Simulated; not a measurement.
# Sr4S4Cu4F4, PBE +U: a self-consistent calculation at fixed positions

Program: an electronic-structure code (development build), plane waves with its own PAW datasets. The cell matches entry 1528746 of the Crystallography Open Database, at 1.019 times its volume per atom.

## Input

Lengths are in Å, energies in eV and positions fractional. Keys for the starting density, mixing and convergence are left out.

```yaml
crystal:
  lattice:
    - [3.98072899, 0.0, 8.71312749]
    - [0.0, 3.98072899, 0.0]
    - [3.98072899, 0.0, -8.71312749]
  atoms:
    - { symbol: Sr, position: [0.20885, 0.25, 0.04115] }
    - { symbol: Sr, position: [0.70885, 0.25, 0.54115] }
    - { symbol: Sr, position: [0.29115, 0.75, 0.45885] }
    - { symbol: Sr, position: [0.79115, 0.75, 0.95885] }
    - { symbol: S, position: [0.4574, 0.25, 0.7926] }
    - { symbol: S, position: [0.9574, 0.25, 0.2926] }
    - { symbol: S, position: [0.0426, 0.75, 0.7074] }
    - { symbol: S, position: [0.5426, 0.75, 0.2074] }
    - { symbol: Cu, position: [0.125, 0.75, 0.125], spin: 0.7 }
    - { symbol: Cu, position: [0.625, 0.75, 0.625], spin: -0.7 }
    - { symbol: Cu, position: [0.375, 0.25, 0.375], spin: 0.7 }
    - { symbol: Cu, position: [0.875, 0.25, 0.875], spin: -0.7 }
    - { symbol: F, position: [0.375, 0.75, 0.875] }
    - { symbol: F, position: [0.875, 0.75, 0.375] }
    - { symbol: F, position: [0.125, 0.25, 0.625] }
    - { symbol: F, position: [0.625, 0.25, 0.125] }
  symmetry: { detect: false, time_reversal: true }
kpoints:
  mp_grid: { grid: [3, 5, 3], shift: [0.0, 0.5, 0.0] }
magnetization:
  spin_polarized: true
scf:
  occupations: { method: fermi_dirac }
hamiltonian:
  pseudopotentials: { kind: paw }
  xc: pbe
  hubbard:
    projectors: all-electron-ortho-atomic
    sites: [{ species: Cu, l: d, u_eff: 2.58 }]
basis:
  ecutwfc: 420
```

## Result

- Free energy: -47501.4754 eV per cell, -2968.8422 eV per atom (its zero depends on the PAW datasets)
- Energy extrapolated to zero smearing: -47501.2826 eV per cell
- Valence electrons: 168
- k-points at the start of the run: 23
- Spin: collinear
- Total spin moment of the cell: about -6.6 μB

Electrons near each atom are the smooth valence density's integral over a sphere (radii in Å: Sr 1.40, S 1.32, Cu 1.40, F 0.96). The spheres may overlap, only waves up to 11 Å⁻¹ are summed, and the values aren't ionic charges. The spin moments are the program's own, from other spheres that don't overlap.

| Atom | Electrons | Spin moment, μB |
|---|---|---|
| Sr 1 | 8.41 | -0.03 |
| Sr 2 | 8.41 | -0.03 |
| Sr 3 | 8.41 | -0.03 |
| Sr 4 | 8.41 | -0.03 |
| S 5 | 4.92 | -0.76 |
| S 6 | 4.92 | -0.76 |
| S 7 | 4.92 | -0.76 |
| S 8 | 4.92 | -0.76 |
| Cu 9 | 18.77 | -0.06 |
| Cu 10 | 18.77 | -0.06 |
| Cu 11 | 18.77 | -0.06 |
| Cu 12 | 18.77 | -0.06 |
| F 13 | 6.54 | -0.41 |
| F 14 | 6.54 | -0.41 |
| F 15 | 6.54 | -0.41 |
| F 16 | 6.54 | -0.41 |

Long-wave Fourier components of the smooth valence density, as its integral over the cell times exp(-iG·r), in electrons:

| h k l | d, Å | Re | Im |
|---|---|---|---|
| 1 0 -1 | 8.713 | 52.4 | 0.00 |
| 2 0 -2 | 4.357 | 70.3 | 0.00 |
| 0 0 2 | 3.621 | 7.93 | 0.00 |
| 1 1 -1 | 3.621 | -7.93 | 0.00 |
| 1 -1 -1 | 3.621 | 7.93 | 0.00 |
| 2 0 0 | 3.621 | -7.93 | 0.00 |
| 1 0 -3 | 2.939 | 23.9 | 0.00 |
| 2 1 -2 | 2.939 | -23.9 | 0.00 |
| 2 -1 -2 | 2.939 | 23.9 | 0.00 |
| 3 0 -1 | 2.939 | -23.9 | 0.00 |
| 3 0 -3 | 2.904 | 27.9 | 0.00 |
| 1 1 1 | 2.815 | 51.6 | 0.00 |
| 1 -1 1 | 2.815 | -51.6 | 0.00 |
| 0 1 2 | 2.679 | 30.8 | 0.00 |

This state isn't known to be the ground state.
